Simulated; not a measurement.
# In4Cd2Sb4, r2SCAN: a self-consistent calculation at fixed positions

Program: an electronic-structure code (development build), plane waves with its own PAW datasets. The cell is a known structure type with other elements put in, at an estimated volume, with no exact symmetry. It was generated, and needn't be a real material.

## Input

Lengths are in Å, energies in eV and positions fractional. Keys for the starting density, mixing and convergence are left out.

```yaml
crystal:
  lattice:
    - [4.51393947, 0.01428454, 0.08396233]
    - [2.23003422, -8.58149666, 0.03425427]
    - [-0.13049572, -0.00636824, -7.04161556]
  atoms:
    - { symbol: In, position: [0.303449, 0.392228, 0.496386] }
    - { symbol: In, position: [0.702739, 0.602931, 0.972433] }
    - { symbol: In, position: [0.487517, 0.033138, 0.765692] }
    - { symbol: In, position: [0.533829, 0.949077, 0.300606] }
    - { symbol: Cd, position: [0.164397, 0.795461, 0.624025] }
    - { symbol: Cd, position: [0.907683, 0.2006, 0.109696] }
    - { symbol: Sb, position: [0.082841, 0.861244, 0.998035] }
    - { symbol: Sb, position: [0.941695, 0.124376, 0.501329] }
    - { symbol: Sb, position: [0.297596, 0.374429, 0.996407] }
    - { symbol: Sb, position: [0.67423, 0.631205, 0.487308] }
kpoints:
  mp_grid: { grid: [4, 2, 3], shift: [0.0, 0.5, 0.0] }
magnetization:
  spin_polarized: false
scf:
  occupations: { method: fermi_dirac }
  lower_state_search: "off"
hamiltonian:
  pseudopotentials: { kind: paw }
  xc: r2scan
basis:
  ecutwfc: 500
```

## Result

- Free energy: -64979.7317 eV per cell, -6497.9732 eV per atom (its zero depends on the PAW datasets)
- Energy extrapolated to zero smearing: -64979.6796 eV per cell
- Valence electrons: 152
- k-points at the start of the run: 12
- Spin: not polarised

Electrons near each atom are the smooth valence density's integral over a sphere (radii in Å: In 1.40, Cd 1.40, Sb 1.40). The spheres may overlap, only waves up to 11 Å⁻¹ are summed, and the values aren't ionic charges.

| Atom | Electrons |
|---|---|
| In 1 | 11.31 |
| In 2 | 11.32 |
| In 3 | 11.39 |
| In 4 | 11.38 |
| Cd 5 | 18.88 |
| Cd 6 | 18.77 |
| Sb 7 | 13.15 |
| Sb 8 | 13.17 |
| Sb 9 | 13.13 |
| Sb 10 | 13.16 |

Long-wave Fourier components of the smooth valence density, as its integral over the cell times exp(-iG·r), in electrons:

| h k l | d, Å | Re | Im |
|---|---|---|---|
| 0 1 0 | 8.588 | 14.8 | 2.33 |
| 0 0 1 | 7.038 | -1.47 | 2.97 |
| 0 1 1 | 5.448 | -20.0 | -12.4 |
| 0 1 -1 | 5.439 | 14.5 | -12.8 |
| 1 0 0 | 4.370 | 8.65 | -6.02 |
| 1 1 0 | 4.357 | 14.4 | -7.24 |
| 0 2 0 | 4.294 | -8.38 | 1.20 |
| 1 0 -1 | 3.775 | -8.84 | 6.73 |
| 1 1 -1 | 3.765 | 9.62 | -1.82 |
| 0 2 1 | 3.668 | -4.77 | 10.2 |
| 0 2 -1 | 3.663 | -0.23 | 8.99 |
| 1 0 1 | 3.654 | 23.6 | 0.66 |
| 1 1 1 | 3.647 | -10.6 | 2.83 |
| 1 -1 0 | 3.554 | 9.18 | 6.13 |

This state isn't known to be the ground state.
